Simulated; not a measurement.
# Te2Cu3O6Br2, a composed functional: a self-consistent calculation at fixed positions

Program: an electronic-structure code (development build), plane waves with its own PAW datasets. The cell is a slab in vacuum. It was generated, and needn't be a real material.

## Input

Lengths are in Å, energies in eV and positions fractional. Keys for the starting density, mixing and convergence are left out.

```yaml
crystal:
  lattice:
    - [5.703496, 0.0, 0.0]
    - [-1.42534, -10.420526, 0.0]
    - [0.0, 0.0, 20.49658628]
  atoms:
    - { symbol: Te, position: [0.700913, 0.965633, 0.51856943] }
    - { symbol: Te, position: [0.971589, 0.516372, 0.5596165] }
    - { symbol: Cu, position: [0.78965, 0.702502, 0.42697777] }
    - { symbol: Cu, position: [0.390361, 0.440499, 0.44121568] }
    - { symbol: O, position: [0.410453, 0.908935, 0.56355419] }
    - { symbol: O, position: [0.023681, 0.661823, 0.5852968] }
    - { symbol: O, position: [0.239049, 0.540412, 0.50087498] }
    - { symbol: O, position: [0.596828, 0.781918, 0.48834712] }
    - { symbol: Cu, position: [0.314912, 0.725915, 0.53226259] }
    - { symbol: O, position: [0.745687, 0.523346, 0.49713391] }
    - { symbol: O, position: [0.908856, 0.967203, 0.5799463] }
    - { symbol: Br, position: [0.078105, 0.862378, 0.4147032] }
    - { symbol: Br, position: [0.093307, 0.242123, 0.47343432] }
kpoints:
  mp_grid: { grid: [3, 2, 1], shift: [0.5, 0.5, 0.0] }
magnetization:
  spin_polarized: false
scf:
  occupations: { method: cold, width: 0.0853 }
  lower_state_search: "off"
hamiltonian:
  pseudopotentials: { kind: paw }
  xc: { exchange: r2scan, correlation: pbe }
efield:
  axis: 3
  dipole_correction: true
basis:
  ecutwfc: 500
```

## Result

- Free energy: -42864.2005 eV per cell, -3297.2462 eV per atom (its zero depends on the PAW datasets)
- Energy extrapolated to zero smearing: -42864.1940 eV per cell
- Valence electrons: 139
- k-points at the start of the run: 3
- Spin: not polarised

Electrons near each atom are the smooth valence density's integral over a sphere (radii in Å: Te 1.40, Cu 1.40, O 0.95, Br 1.40). The spheres may overlap, only waves up to 11 Å⁻¹ are summed, and the values aren't ionic charges.

| Atom | Electrons |
|---|---|
| Te 1 | 14.81 |
| Te 2 | 15.62 |
| Cu 3 | 18.45 |
| Cu 4 | 18.17 |
| O 5 | 5.63 |
| O 6 | 6.03 |
| O 7 | 5.76 |
| O 8 | 5.70 |
| Cu 9 | 18.75 |
| O 10 | 5.74 |
| O 11 | 5.74 |
| Br 12 | 6.17 |
| Br 13 | 6.03 |

Long-wave Fourier components of the smooth valence density, as its integral over the cell times exp(-iG·r), in electrons:

| h k l | d, Å | Re | Im |
|---|---|---|---|
| 0 0 1 | 20.497 | -130 | -0.57 |
| 0 1 0 | 10.421 | -23.4 | 49.8 |
| 0 0 2 | 10.248 | 104 | 0.48 |
| 0 1 1 | 9.289 | 20.2 | -40.6 |
| 0 1 -1 | 9.289 | 23.8 | -51.1 |
| 0 1 2 | 7.307 | -13.8 | 25.2 |
| 0 1 -2 | 7.307 | -22.3 | 45.3 |
| 0 0 3 | 6.832 | -69.4 | 0.65 |
| 0 1 3 | 5.714 | 4.53 | -7.35 |
| 0 1 -3 | 5.714 | 19.3 | -34.9 |
| 1 0 0 | 5.651 | 4.03 | 1.42 |
| 1 0 1 | 5.448 | 1.23 | 5.21 |
| 1 0 -1 | 5.448 | -4.76 | -6.95 |
| 1 -1 0 | 5.276 | 4.71 | 16.3 |

This state isn't known to be the ground state.
